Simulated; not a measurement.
# S6Sb2Tl2, HSE06: a self-consistent calculation at fixed positions

Program: an electronic-structure code (development build), plane waves with its own PAW datasets. The cell is a known structure type with other elements put in, at an estimated volume. It was generated, and needn't be a real material.

## Input

Lengths are in Å, energies in eV and positions fractional. Keys for the starting density, mixing and convergence are left out.

```yaml
crystal:
  lattice:
    - [0.0, 7.06563, 0.0]
    - [4.065915, -3.532815, 4.623108]
    - [4.065915, 3.532815, -4.623108]
  atoms:
    - { symbol: S, position: [0.5, 0.3051, 0.3051] }
    - { symbol: S, position: [0.5, 0.6949, 0.6949] }
    - { symbol: Sb, position: [0.3372, 0.3372, 0.6628] }
    - { symbol: Sb, position: [0.6628, 0.6628, 0.3372] }
    - { symbol: Tl, position: [0.0, 0.7351, 0.7351] }
    - { symbol: Tl, position: [0.0, 0.2649, 0.2649] }
    - { symbol: S, position: [0.4647, 0.222, 0.778] }
    - { symbol: S, position: [0.9793, 0.222, 0.778] }
    - { symbol: S, position: [0.5353, 0.778, 0.222] }
    - { symbol: S, position: [0.0207, 0.778, 0.222] }
kpoints:
  mp_grid: { grid: [2, 2, 2], shift: [0, 0, 0] }
magnetization:
  spin_polarized: false
scf:
  occupations: { method: gaussian, width: 0.0171 }
hamiltonian:
  pseudopotentials: { kind: paw }
  xc: hse06
basis:
  ecutwfc: 420
```

## Result

The hybrid ran on the mesh above. Its free energy and density were then corrected to a 3×3×3 mesh, by adding the change that a PBE run showed between the two meshes.

- Free energy: -41283.6199 eV per cell, -4128.3620 eV per atom (its zero depends on the PAW datasets)
- Valence electrons: 92
- k-points at the start of the run: 5
- Spin: not polarised

Electrons near each atom are the smooth valence density's integral over a sphere (radii in Å: S 1.32, Sb 1.40, Tl 1.40). The spheres may overlap, only waves up to 11 Å⁻¹ are summed, and the values aren't ionic charges.

| Atom | Electrons |
|---|---|
| S 1 | 5.75 |
| S 2 | 5.75 |
| Sb 3 | 14.37 |
| Sb 4 | 14.37 |
| Tl 5 | 11.10 |
| Tl 6 | 11.10 |
| S 7 | 5.66 |
| S 8 | 5.66 |
| S 9 | 5.66 |
| S 10 | 5.66 |

Long-wave Fourier components of the smooth valence density, as its integral over the cell times exp(-iG·r), in electrons:

| h k l | d, Å | Re | Im |
|---|---|---|---|
| 0 0 1 | 6.106 | -15.1 | 0.00 |
| 0 1 0 | 6.106 | -15.1 | 0.00 |
| 1 0 0 | 5.614 | -1.24 | 0.00 |
| 1 -1 1 | 5.614 | -1.24 | 0.00 |
| 1 0 1 | 5.334 | 26.5 | 0.00 |
| 1 -1 0 | 5.334 | 26.5 | 0.00 |
| 0 1 -1 | 4.623 | 0.92 | 0.00 |
| 0 1 1 | 4.066 | 13.9 | 0.00 |
| 2 -1 1 | 3.533 | 28.6 | 0.00 |
| 1 0 -1 | 3.493 | -8.81 | 0.00 |
| 1 1 0 | 3.493 | -8.81 | 0.00 |
| 1 -2 1 | 3.493 | -8.81 | 0.00 |
| 1 -1 2 | 3.493 | -8.81 | 0.00 |
| 1 0 2 | 3.293 | -19.9 | 0.00 |

This state isn't known to be the ground state.
